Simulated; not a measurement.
# Mn4Pd4Ge4, PBE: a self-consistent calculation at fixed positions

Program: an electronic-structure code (development build), plane waves with its own PAW datasets. The cell is a known structure type with other elements put in, then strained and with its atoms displaced. It was generated, and needn't be a real material.

## Input

Lengths are in Å, energies in eV and positions fractional. Keys for the starting density, mixing and convergence are left out.

```yaml
crystal:
  lattice:
    - [6.263672, 0.037588, -0.068242]
    - [0.023842, 3.941503, 0.028905]
    - [-0.080369, 0.053668, 7.377076]
  atoms:
    - { symbol: Mn, position: [0.008643, 0.244737, 0.183259] }
    - { symbol: Mn, position: [0.498289, 0.755751, 0.677968] }
    - { symbol: Mn, position: [0.511676, 0.24309, 0.324852] }
    - { symbol: Mn, position: [0.995911, 0.749359, 0.818195] }
    - { symbol: Pd, position: [0.136292, 0.249432, 0.551148] }
    - { symbol: Pd, position: [0.362486, 0.754286, 0.052974] }
    - { symbol: Pd, position: [0.643188, 0.236779, 0.953673] }
    - { symbol: Pd, position: [0.860637, 0.75618, 0.44927] }
    - { symbol: Ge, position: [0.757329, 0.260278, 0.616223] }
    - { symbol: Ge, position: [0.753541, 0.75632, 0.117572] }
    - { symbol: Ge, position: [0.247011, 0.248992, 0.879077] }
    - { symbol: Ge, position: [0.247436, 0.736324, 0.374829] }
kpoints:
  mp_grid: { grid: [3, 5, 3], shift: [0.0, 0.5, 0.0] }
magnetization:
  spin_polarized: false
scf:
  occupations: { method: fermi_dirac }
  lower_state_search: "off"
hamiltonian:
  pseudopotentials: { kind: paw }
  xc: pbe
basis:
  ecutwfc: 420
```

## Result

- Free energy: -60664.7801 eV per cell, -5055.3983 eV per atom (its zero depends on the PAW datasets)
- Energy extrapolated to zero smearing: -60664.3909 eV per cell
- Valence electrons: 188
- k-points at the start of the run: 23
- Spin: not polarised

Electrons near each atom are the smooth valence density's integral over a sphere (radii in Å: Mn 1.40, Pd 1.40, Ge 1.40). The spheres may overlap, only waves up to 11 Å⁻¹ are summed, and the values aren't ionic charges.

| Atom | Electrons |
|---|---|
| Mn 1 | 14.28 |
| Mn 2 | 14.20 |
| Mn 3 | 14.25 |
| Mn 4 | 14.28 |
| Pd 5 | 17.61 |
| Pd 6 | 17.58 |
| Pd 7 | 17.59 |
| Pd 8 | 17.63 |
| Ge 9 | 13.33 |
| Ge 10 | 13.34 |
| Ge 11 | 13.26 |
| Ge 12 | 13.27 |

Long-wave Fourier components of the smooth valence density, as its integral over the cell times exp(-iG·r), in electrons:

| h k l | d, Å | Re | Im |
|---|---|---|---|
| 0 0 1 | 7.375 | -0.70 | -0.89 |
| 1 0 0 | 6.262 | 1.71 | 1.02 |
| 1 0 -1 | 4.826 | -14.9 | -1.15 |
| 1 0 1 | 4.723 | -14.8 | 0.13 |
| 0 1 0 | 3.941 | 2.26 | 0.01 |
| 0 0 2 | 3.688 | 16.5 | -0.48 |
| 0 1 1 | 3.497 | 5.88 | 0.25 |
| 0 1 -1 | 3.455 | -1.69 | 1.16 |
| 1 1 0 | 3.354 | -0.91 | 0.64 |
| 1 -1 0 | 3.317 | -1.35 | 2.31 |
| 1 0 -2 | 3.208 | -17.5 | 2.02 |
| 1 0 2 | 3.148 | 15.2 | 2.37 |
| 2 0 0 | 3.131 | -5.45 | -1.21 |
| 1 1 1 | 3.054 | 6.37 | -1.21 |

This state isn't known to be the ground state.
